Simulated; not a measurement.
# Pt3Ce3Mg3, PBE +U: a self-consistent calculation at fixed positions

Program: an electronic-structure code (development build), plane waves with its own PAW datasets. The cell is strained, with displaced atoms. It was generated, and needn't be a real material.

## Input

Lengths are in Å, energies in eV and positions fractional. Keys for the starting density, mixing and convergence are left out.

```yaml
crystal:
  lattice:
    - [7.727196, 0.021237, 0.088506]
    - [-3.845206, 6.565521, -0.008473]
    - [0.048509, 0.022644, 4.321504]
  atoms:
    - { symbol: Pt, position: [0.997565, 0.998461, 0.000758] }
    - { symbol: Ce, position: [0.417383, 0.998179, 0.005851] }
    - { symbol: Ce, position: [0.582848, 0.584738, 0.992737] }
    - { symbol: Ce, position: [0.000635, 0.40797, 0.99299] }
    - { symbol: Mg, position: [0.762819, 0.996536, 0.507231] }
    - { symbol: Mg, position: [0.23681, 0.236532, 0.511278] }
    - { symbol: Mg, position: [0.995436, 0.758521, 0.496029] }
    - { symbol: Pt, position: [0.668875, 0.33219, 0.496599] }
    - { symbol: Pt, position: [0.340479, 0.67252, 0.505203] }
kpoints:
  mp_grid: { grid: [3, 3, 4], shift: [0.5, 0.5, 0.0] }
magnetization:
  spin_polarized: true
scf:
  occupations: { method: fermi_dirac }
hamiltonian:
  pseudopotentials: { kind: paw }
  xc: pbe
  hubbard:
    projectors: all-electron-ortho-atomic
    sites: [{ species: Ce, l: f, u: 3.92, j: 0.77 }]
basis:
  ecutwfc: 420
```

## Result

- Free energy: -63073.2237 eV per cell, -7008.1360 eV per atom (its zero depends on the PAW datasets)
- Energy extrapolated to zero smearing: -63073.1130 eV per cell
- Valence electrons: 120
- k-points at the start of the run: 19
- Spin: collinear
- Total spin moment of the cell: about 3.4 μB

Electrons near each atom are the smooth valence density's integral over a sphere (radii in Å: Pt 1.40, Ce 1.40, Mg 1.40). The spheres may overlap, only waves up to 11 Å⁻¹ are summed, and the values aren't ionic charges. The spin moments are the program's own, from other spheres that don't overlap.

| Atom | Electrons | Spin moment, μB |
|---|---|---|
| Pt 1 | 16.95 | 0.00 |
| Ce 2 | 9.28 | 1.01 |
| Ce 3 | 9.28 | 1.01 |
| Ce 4 | 9.28 | 1.01 |
| Mg 5 | 9.02 | 0.01 |
| Mg 6 | 9.00 | 0.00 |
| Mg 7 | 8.99 | 0.01 |
| Pt 8 | 16.92 | -0.01 |
| Pt 9 | 16.93 | -0.01 |

Long-wave Fourier components of the smooth valence density, as its integral over the cell times exp(-iG·r), in electrons:

| h k l | d, Å | Re | Im |
|---|---|---|---|
| 1 0 0 | 6.677 | 3.12 | 0.98 |
| 1 -1 0 | 6.646 | 3.83 | 1.03 |
| 0 1 0 | 6.576 | 4.32 | 0.34 |
| 0 0 1 | 4.321 | -16.9 | 1.23 |
| 2 -1 0 | 3.863 | 25.7 | -2.86 |
| 1 1 0 | 3.822 | 24.5 | 1.26 |
| 1 -2 0 | 3.804 | 24.6 | 2.32 |
| 1 0 1 | 3.669 | 13.0 | -0.50 |
| 1 -1 1 | 3.646 | 10.9 | 1.06 |
| 0 1 1 | 3.628 | 12.1 | -0.83 |
| 1 -1 -1 | 3.599 | 13.5 | -0.31 |
| 0 1 -1 | 3.593 | 11.8 | -0.02 |
| 1 0 -1 | 3.587 | 11.7 | -0.39 |
| 2 0 0 | 3.338 | 4.27 | 1.38 |

This state isn't known to be the ground state. An open f shell has many self-consistent states, and a run often ends in a higher one.
